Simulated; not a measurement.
# Nd2Ag4In2, PBE: a self-consistent calculation at fixed positions

Program: an electronic-structure code (development build), plane waves with its own PAW datasets. The cell is strained, with displaced atoms. It was generated, and needn't be a real material.

## Input

Lengths are in Å, energies in eV and positions fractional. Keys for the starting density, mixing and convergence are left out.

```yaml
crystal:
  lattice:
    - [-3.633342, 7.031902, 3.605521]
    - [3.519669, 0.021861, 3.448126]
    - [3.511016, 3.439531, 0.030514]
  atoms:
    - { symbol: Nd, position: [0.24321, 0.751308, 0.512088] }
    - { symbol: Nd, position: [0.759936, 0.238747, 0.476929] }
    - { symbol: Ag, position: [0.130505, 0.374799, 0.266589] }
    - { symbol: Ag, position: [0.626553, 0.866899, 0.246603] }
    - { symbol: Ag, position: [0.376801, 0.123069, 0.736805] }
    - { symbol: Ag, position: [0.870101, 0.623202, 0.767799] }
    - { symbol: In, position: [0.997518, 0.993868, 0.015805] }
    - { symbol: In, position: [0.47947, 0.513696, 0.008469] }
kpoints:
  mp_grid: { grid: [3, 4, 5], shift: [0.0, 0.5, 0.0] }
magnetization:
  spin_polarized: false
scf:
  occupations: { method: fermi_dirac }
  lower_state_search: "off"
hamiltonian:
  pseudopotentials: { kind: paw }
  xc: pbe
basis:
  ecutwfc: 420
```

## Result

- Free energy: -56218.8621 eV per cell, -7027.3578 eV per atom (its zero depends on the PAW datasets)
- Energy extrapolated to zero smearing: -56218.2422 eV per cell
- Valence electrons: 130
- k-points at the start of the run: 30
- Spin: not polarised

Electrons near each atom are the smooth valence density's integral over a sphere (radii in Å: Nd 1.40, Ag 1.40, In 1.40). The spheres may overlap, only waves up to 11 Å⁻¹ are summed, and the values aren't ionic charges.

| Atom | Electrons |
|---|---|
| Nd 1 | 11.60 |
| Nd 2 | 11.60 |
| Ag 3 | 18.19 |
| Ag 4 | 18.11 |
| Ag 5 | 18.15 |
| Ag 6 | 18.17 |
| In 7 | 11.50 |
| In 8 | 11.50 |

Long-wave Fourier components of the smooth valence density, as its integral over the cell times exp(-iG·r), in electrons:

| h k l | d, Å | Re | Im |
|---|---|---|---|
| 1 0 0 | 8.245 | 0.55 | -1.14 |
| 0 1 1 | 4.232 | -2.87 | 4.54 |
| 0 1 0 | 4.150 | 0.22 | 1.75 |
| 1 0 1 | 4.143 | 1.20 | 1.85 |
| 2 0 0 | 4.122 | -1.15 | 3.09 |
| 1 1 1 | 4.035 | 2.51 | -1.59 |
| 1 -1 0 | 3.999 | 2.38 | 2.48 |
| 0 0 1 | 3.986 | 0.40 | -2.09 |
| 1 -1 -1 | 3.543 | -23.6 | 1.61 |
| 1 1 0 | 3.471 | -23.1 | 0.45 |
| 2 0 1 | 3.471 | -23.1 | 3.61 |
| 2 -1 0 | 3.221 | -0.80 | -1.85 |
| 2 1 1 | 3.220 | 1.62 | -4.46 |
| 1 0 -1 | 3.211 | -1.03 | 2.78 |

This state isn't known to be the ground state.
